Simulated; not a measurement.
# TeK2Br6, HSE06: a self-consistent calculation at fixed positions

Program: an electronic-structure code (development build), plane waves with its own PAW datasets. The cell is a crystal's, with a point defect. It was generated, and needn't be a real material.

## Input

Lengths are in Å, energies in eV and positions fractional. Keys for the starting density, mixing and convergence are left out.

```yaml
crystal:
  lattice:
    - [0.011728, 7.553275, 0.011843]
    - [7.519859, 0.011728, -0.024541]
    - [3.783147, 3.774128, -5.352038]
  atoms:
    - { symbol: Te, position: [0.968571, 0.00307, 0.027845] }
    - { symbol: K, position: [0.269986, 0.735819, 0.495036] }
    - { symbol: Br, position: [0.746396, 0.249031, 0.516337] }
    - { symbol: K, position: [0.234598, 0.243077, 0.483085] }
    - { symbol: Br, position: [0.769971, 0.770027, 0.484297] }
    - { symbol: Br, position: [0.236756, 0.270865, 0.003232] }
    - { symbol: Br, position: [0.233985, 0.738241, 0.985075] }
    - { symbol: Br, position: [0.755018, 0.731992, 0.005542] }
    - { symbol: Br, position: [0.747453, 0.257556, 0.995101] }
kpoints:
  mp_grid: { grid: [2, 2, 2], shift: [0, 0, 0] }
magnetization:
  spin_polarized: false
scf:
  occupations: { method: fermi_dirac }
hamiltonian:
  pseudopotentials: { kind: paw }
  xc: hse06
basis:
  ecutwfc: 420
```

## Result

The hybrid ran on the mesh above. Its free energy and density were then corrected to a 3×3×4 mesh, by adding the change that a PBE run showed between the two meshes.

- Free energy: -26777.2454 eV per cell, -2975.2495 eV per atom (its zero depends on the PAW datasets)
- Valence electrons: 76
- k-points at the start of the run: 8
- Spin: not polarised

Electrons near each atom are the smooth valence density's integral over a sphere (radii in Å: Te 1.40, K 1.40, Br 1.40). The spheres may overlap, only waves up to 11 Å⁻¹ are summed, and the values aren't ionic charges.

| Atom | Electrons |
|---|---|
| Te 1 | 13.92 |
| K 2 | 7.77 |
| Br 3 | 6.07 |
| K 4 | 7.82 |
| Br 5 | 6.05 |
| Br 6 | 6.05 |
| Br 7 | 6.04 |
| Br 8 | 6.04 |
| Br 9 | 6.09 |

Long-wave Fourier components of the smooth valence density, as the integral over the cell of the density times exp(-iG·r), in electrons:

| h k l | d, Å | Re | Im |
|---|---|---|---|
| 1 0 0 | 6.178 | 14.8 | -0.38 |
| 0 1 1 | 6.170 | 11.2 | -2.08 |
| 1 0 1 | 6.160 | 13.8 | 3.10 |
| 0 1 0 | 6.132 | 11.9 | -0.69 |
| 0 0 1 | 5.346 | 9.27 | -2.73 |
| 1 1 1 | 5.337 | 11.9 | 2.97 |
| 1 -1 0 | 5.321 | 12.0 | 4.45 |
| 1 -1 -1 | 3.784 | 9.85 | 4.57 |
| 1 1 2 | 3.781 | 10.8 | -2.48 |
| 2 0 1 | 3.777 | 14.2 | 0.39 |
| 1 1 0 | 3.772 | 10.9 | 2.39 |
| 0 2 1 | 3.760 | 14.5 | -1.20 |
| 1 -1 1 | 3.758 | 10.8 | -3.11 |
| 0 1 2 | 3.228 | 7.32 | -3.27 |

This state isn't known to be the ground state.
